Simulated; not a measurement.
# O8Ca2Ge2Li4, r2SCAN: a self-consistent calculation at fixed positions

Program: an electronic-structure code (development build), plane waves with its own PAW datasets. The cell is a slab in vacuum. It was generated, and needn't be a real material.

## Input

Lengths are in Å, energies in eV and positions fractional. Keys for the starting density, mixing and convergence are left out.

```yaml
crystal:
  lattice:
    - [5.044814, 0.0, 0.0]
    - [-2.315382, 4.54787, 0.0]
    - [0.0, 0.0, 18.365698]
  atoms:
    - { symbol: O, position: [0.153713, 0.20337, 0.104571] }
    - { symbol: O, position: [0.774525, 0.592675, 0.339495] }
    - { symbol: O, position: [0.746114, 0.620757, 0.177642] }
    - { symbol: O, position: [0.335601, 0.994854, 0.398124] }
    - { symbol: O, position: [0.897302, 0.698341, 0.020632] }
    - { symbol: O, position: [0.504057, 0.056035, 0.246198] }
    - { symbol: O, position: [0.57134, 0.031397, 0.037924] }
    - { symbol: O, position: [0.195417, 0.390666, 0.262938] }
    - { symbol: Ca, position: [0.264567, 0.72977, 0.147629] }
    - { symbol: Ca, position: [0.826985, 0.075391, 0.370886] }
    - { symbol: Ge, position: [0.956465, 0.053221, 0.025795] }
    - { symbol: Ge, position: [0.58225, 0.399198, 0.254959] }
    - { symbol: Li, position: [0.881384, 0.064714, 0.190433] }
    - { symbol: Li, position: [0.498397, 0.431604, 0.426049] }
    - { symbol: Li, position: [0.611997, 0.403692, 0.09101] }
    - { symbol: Li, position: [0.175965, 0.750971, 0.315549] }
kpoints:
  mp_grid: { grid: [4, 4, 1], shift: [0.5, 0.5, 0.0] }
magnetization:
  spin_polarized: false
scf:
  occupations: { method: fermi_dirac }
  lower_state_search: "off"
hamiltonian:
  pseudopotentials: { kind: paw }
  xc: r2scan
basis:
  ecutwfc: 500
```

## Result

- Free energy: -17627.6682 eV per cell, -1101.7293 eV per atom (its zero depends on the PAW datasets)
- Energy extrapolated to zero smearing: -17627.6666 eV per cell
- Valence electrons: 108
- k-points at the start of the run: 8
- Spin: not polarised

Electrons near each atom are the smooth valence density's integral over a sphere (radii in Å: O 0.95, Ca 1.40, Ge 1.40, Li 1.40). The spheres may overlap, only waves up to 11 Å⁻¹ are summed, and the values aren't ionic charges.

| Atom | Electrons |
|---|---|
| O 1 | 5.75 |
| O 2 | 5.72 |
| O 3 | 5.77 |
| O 4 | 5.57 |
| O 5 | 5.68 |
| O 6 | 5.89 |
| O 7 | 5.56 |
| O 8 | 5.65 |
| Ca 9 | 8.36 |
| Ca 10 | 8.37 |
| Ge 11 | 14.17 |
| Ge 12 | 14.84 |
| Li 13 | 3.14 |
| Li 14 | 2.76 |
| Li 15 | 3.51 |
| Li 16 | 3.68 |

Long-wave Fourier components of the smooth valence density, as its integral over the cell times exp(-iG·r), in electrons:

| h k l | d, Å | Re | Im |
|---|---|---|---|
| 0 0 1 | 18.366 | 22.9 | -71.0 |
| 0 0 2 | 9.183 | -8.60 | -5.91 |
| 0 0 3 | 6.122 | 20.7 | -9.62 |
| 0 0 4 | 4.591 | 8.97 | -11.7 |
| 0 1 0 | 4.548 | 8.59 | -6.64 |
| 1 0 0 | 4.496 | -0.87 | 10.8 |
| 0 1 1 | 4.415 | 2.06 | 6.35 |
| 0 1 -1 | 4.415 | 13.8 | -2.72 |
| 1 0 1 | 4.367 | 17.3 | 11.6 |
| 1 0 -1 | 4.367 | 7.34 | -6.25 |
| 1 -1 0 | 4.326 | 9.40 | -9.60 |
| 1 -1 1 | 4.210 | -1.89 | 1.45 |
| 1 -1 -1 | 4.210 | 17.4 | 7.71 |
| 0 1 2 | 4.075 | 26.3 | 5.72 |

This state isn't known to be the ground state.
